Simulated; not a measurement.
# O6Ba2SbBi, PBE: a self-consistent calculation at fixed positions

Program: an electronic-structure code (development build), plane waves with its own PAW datasets. The cell is strained, with displaced atoms. It was generated, and needn't be a real material.

## Input

Lengths are in Å, energies in eV and positions fractional. Keys for the starting density, mixing and convergence are left out.

```yaml
crystal:
  lattice:
    - [6.17626, 0.003954, -0.026718]
    - [3.07493, 5.33789, -0.032167]
    - [3.050775, 1.756407, 5.043356]
  atoms:
    - { symbol: O, position: [0.230852, 0.302369, 0.712742] }
    - { symbol: O, position: [0.739328, 0.232809, 0.297627] }
    - { symbol: O, position: [0.292721, 0.729525, 0.228221] }
    - { symbol: O, position: [0.770794, 0.697644, 0.283692] }
    - { symbol: O, position: [0.280046, 0.758355, 0.703858] }
    - { symbol: O, position: [0.71287, 0.278421, 0.763184] }
    - { symbol: Ba, position: [0.255271, 0.251195, 0.264326] }
    - { symbol: Ba, position: [0.725686, 0.760779, 0.733768] }
    - { symbol: Sb, position: [0.514468, 0.503038, 0.484784] }
    - { symbol: Bi, position: [0.990427, 0.006133, 0.998135] }
kpoints:
  mp_grid: { grid: [4, 4, 4], shift: [0.5, 0.5, 0.0] }
magnetization:
  spin_polarized: false
scf:
  occupations: { method: gaussian, width: 0.0128 }
  lower_state_search: "off"
hamiltonian:
  pseudopotentials: { kind: paw }
  xc: pbe
basis:
  ecutwfc: 420
```

## Result

- Free energy: -34189.6516 eV per cell, -3418.9652 eV per atom (its zero depends on the PAW datasets)
- Energy extrapolated to zero smearing: -34189.6516 eV per cell
- Valence electrons: 86
- k-points at the start of the run: 32
- Spin: not polarised

Electrons near each atom are the smooth valence density's integral over a sphere (radii in Å: O 0.95, Ba 1.40, Sb 1.40, Bi 1.40). The spheres may overlap, only waves up to 11 Å⁻¹ are summed, and the values aren't ionic charges.

| Atom | Electrons |
|---|---|
| O 1 | 5.60 |
| O 2 | 5.68 |
| O 3 | 5.63 |
| O 4 | 5.68 |
| O 5 | 5.64 |
| O 6 | 5.65 |
| Ba 7 | 7.33 |
| Ba 8 | 7.34 |
| Sb 9 | 13.51 |
| Bi 10 | 12.69 |

Long-wave Fourier components of the smooth valence density, as the integral over the cell of the density times exp(-iG·r), in electrons:

| h k l | d, Å | Re | Im |
|---|---|---|---|
| 0 0 1 | 5.063 | -6.08 | -0.92 |
| 1 0 0 | 5.054 | -4.36 | 1.74 |
| 0 1 0 | 5.047 | -4.44 | -0.14 |
| 1 1 1 | 5.017 | 1.06 | 0.61 |
| 1 1 0 | 4.397 | 20.8 | -1.99 |
| 1 0 1 | 4.363 | 20.3 | -0.67 |
| 0 1 1 | 4.349 | 20.7 | 0.81 |
| 0 1 -1 | 3.106 | 15.6 | -0.90 |
| 1 0 -1 | 3.104 | 15.1 | -0.63 |
| 2 1 1 | 3.088 | 14.8 | -0.18 |
| 1 -1 0 | 3.085 | 14.6 | 1.57 |
| 1 2 1 | 3.080 | 15.1 | -0.73 |
| 1 1 2 | 3.075 | 15.0 | 1.74 |
| 1 1 -1 | 2.656 | 0.49 | 1.64 |

This state isn't known to be the ground state.
